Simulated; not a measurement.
# NbCrF6, r2SCAN +U with spin-orbit coupling: a self-consistent calculation at fixed positions

Program: an electronic-structure code (development build), plane waves with its own PAW datasets. The cell matches entry 4030623 of the Crystallography Open Database, at 1.018 times its volume per atom.

## Input

Lengths are in Å, energies in eV and positions fractional. Keys for the starting density, mixing and convergence are left out.

```yaml
crystal:
  lattice:
    - [0.0, 5.573515, 0.0]
    - [5.573515, 0.0, 0.0]
    - [2.786758, 2.786758, -4.251915]
  atoms:
    - { symbol: Nb, position: [0.0, 0.0, 0.0], spin: 1, spin_axis: [0.48068, 0.48068, -0.73341] }
    - { symbol: Cr, position: [0.5, 0.5, 0.0], spin: -3, spin_axis: [0.48068, 0.48068, -0.73341] }
    - { symbol: F, position: [0.244, 0.244, 0.0] }
    - { symbol: F, position: [0.244, 0.756, 0.0] }
    - { symbol: F, position: [0.756, 0.756, 0.0] }
    - { symbol: F, position: [0.756, 0.244, 0.0] }
    - { symbol: F, position: [0.216, 0.216, 0.568] }
    - { symbol: F, position: [0.784, 0.784, 0.432] }
kpoints:
  mp_grid: { grid: [4, 4, 4], shift: [0.0, 0.0, 0.0] }
magnetization:
  noncollinear: true
  spin_orbit: true
scf:
  occupations: { method: fermi_dirac }
hamiltonian:
  pseudopotentials: { kind: paw_fr }
  xc: r2scan
  hubbard:
    projectors: all-electron-ortho-atomic
    sites:
      - { species: Cr, l: d, u_eff: 3.05 }
      - { species: Nb, l: d, u_eff: 0.54 }
basis:
  ecutwfc: 500
```

## Result

- Free energy: -12803.3368 eV per cell, -1600.4171 eV per atom (its zero depends on the PAW datasets)
- Energy extrapolated to zero smearing: -12803.3338 eV per cell
- Valence electrons: 69
- k-points at the start of the run: 24
- Spin: spinor wavefunctions
- Total spin moment of the cell: about (-1.4, -1.4, 2.2) μB

Electrons near each atom are the smooth valence density's integral over a sphere (radii in Å: Nb 1.40, Cr 1.40, F 0.96). The spheres may overlap, only waves up to 11 Å⁻¹ are summed, and the values aren't ionic charges. The spin moments are the program's own, under a smooth weight round each atom that overlaps its neighbours', so an atom can show some of a neighbour's spin and they needn't add up to the total.

| Atom | Electrons | Spin moment (x, y, z), μB |
|---|---|---|
| Nb 1 | 12.62 | 0.30, 0.30, -0.47 |
| Cr 2 | 13.13 | -1.64, -1.64, 2.50 |
| F 3 | 6.83 | -0.01, -0.01, 0.02 |
| F 4 | 6.83 | -0.01, -0.01, 0.02 |
| F 5 | 6.83 | -0.01, -0.01, 0.02 |
| F 6 | 6.83 | -0.01, -0.01, 0.02 |
| F 7 | 6.82 | -0.02, -0.02, 0.03 |
| F 8 | 6.82 | -0.02, -0.02, 0.03 |

Eigenvalues of the Hubbard occupation matrices (spin and orbital together):

- Nb 1 4d: 0.16 0.20 0.20 0.20 0.20 0.25 0.25 0.27 0.28 0.94
- Cr 2 3d: 0.02 0.02 0.05 0.06 0.11 0.14 0.97 0.98 0.98 0.98

Long-wave Fourier components of the smooth valence density, as its integral over the cell times exp(-iG·r), in electrons:

| h k l | d, Å | Re | Im |
|---|---|---|---|
| 0 1 1 | 4.662 | 1.61 | 0.00 |
| 1 0 1 | 4.662 | 1.61 | 0.00 |
| 0 1 0 | 4.662 | 1.61 | 0.00 |
| 1 0 0 | 4.662 | 1.61 | 0.00 |
| 0 0 1 | 4.252 | 33.5 | 0.00 |
| 1 -1 0 | 3.941 | 31.3 | 0.00 |
| 1 1 1 | 3.941 | 31.3 | 0.00 |
| 1 1 2 | 2.890 | 5.71 | 0.00 |
| 1 -1 1 | 2.890 | 5.71 | 0.00 |
| 1 -1 -1 | 2.890 | 5.71 | 0.00 |
| 1 1 0 | 2.890 | 5.71 | 0.00 |
| 0 2 1 | 2.787 | 4.52 | 0.00 |
| 2 0 1 | 2.787 | 4.52 | 0.00 |
| 0 1 2 | 2.527 | -7.90 | 0.00 |

This state isn't known to be the ground state.
